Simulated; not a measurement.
# SrCd2Sb2, PBE: a self-consistent calculation at fixed positions

Program: an electronic-structure code (development build), plane waves with its own PAW datasets. The cell is strained, with displaced atoms. It was generated, and needn't be a real material.

## Input

Lengths are in Å, energies in eV and positions fractional. Keys for the starting density, mixing and convergence are left out.

```yaml
crystal:
  lattice:
    - [2.402818, 4.197553, 0.028636]
    - [-2.418418, 4.206559, 0.012139]
    - [0.027402, 0.039104, 8.099302]
  atoms:
    - { symbol: Sr, position: [0.99589, 0.015957, 0.005634] }
    - { symbol: Cd, position: [0.341594, 0.322363, 0.634879] }
    - { symbol: Cd, position: [0.647681, 0.686675, 0.373777] }
    - { symbol: Sb, position: [0.340424, 0.334301, 0.245527] }
    - { symbol: Sb, position: [0.687811, 0.656863, 0.747004] }
kpoints:
  mp_grid: { grid: [4, 4, 3], shift: [0.5, 0.0, 0.0] }
magnetization:
  spin_polarized: false
scf:
  occupations: { method: fermi_dirac }
  lower_state_search: "off"
hamiltonian:
  pseudopotentials: { kind: paw }
  xc: pbe
basis:
  ecutwfc: 420
```

## Result

- Free energy: -33024.6532 eV per cell, -6604.9306 eV per atom (its zero depends on the PAW datasets)
- Energy extrapolated to zero smearing: -33024.6519 eV per cell
- Valence electrons: 80
- k-points at the start of the run: 24
- Spin: not polarised

Electrons near each atom are the smooth valence density's integral over a sphere (radii in Å: Sr 1.40, Cd 1.40, Sb 1.40). The spheres may overlap, only waves up to 11 Å⁻¹ are summed, and the values aren't ionic charges.

| Atom | Electrons |
|---|---|
| Sr 1 | 7.98 |
| Cd 2 | 18.64 |
| Cd 3 | 18.64 |
| Sb 4 | 13.15 |
| Sb 5 | 13.16 |

Long-wave Fourier components of the smooth valence density, as its integral over the cell times exp(-iG·r), in electrons:

| h k l | d, Å | Re | Im |
|---|---|---|---|
| 0 0 1 | 8.099 | -16.8 | 0.38 |
| 1 1 0 | 4.202 | -21.5 | 0.15 |
| 0 1 0 | 4.189 | -18.9 | -0.60 |
| 1 0 0 | 4.175 | -22.3 | 0.47 |
| 0 0 2 | 4.049 | -18.1 | -1.35 |
| 1 1 1 | 3.745 | 15.1 | -1.10 |
| 1 0 1 | 3.727 | 17.2 | 1.36 |
| 0 1 -1 | 3.722 | 11.7 | -0.29 |
| 0 1 1 | 3.719 | 16.6 | -3.30 |
| 1 1 -1 | 3.715 | 17.4 | 2.26 |
| 1 0 -1 | 3.695 | 17.5 | -2.09 |
| 1 1 2 | 2.930 | 37.1 | -1.93 |
| 1 0 2 | 2.922 | -8.23 | -0.11 |
| 0 1 -2 | 2.913 | 38.5 | 0.34 |

This state isn't known to be the ground state.
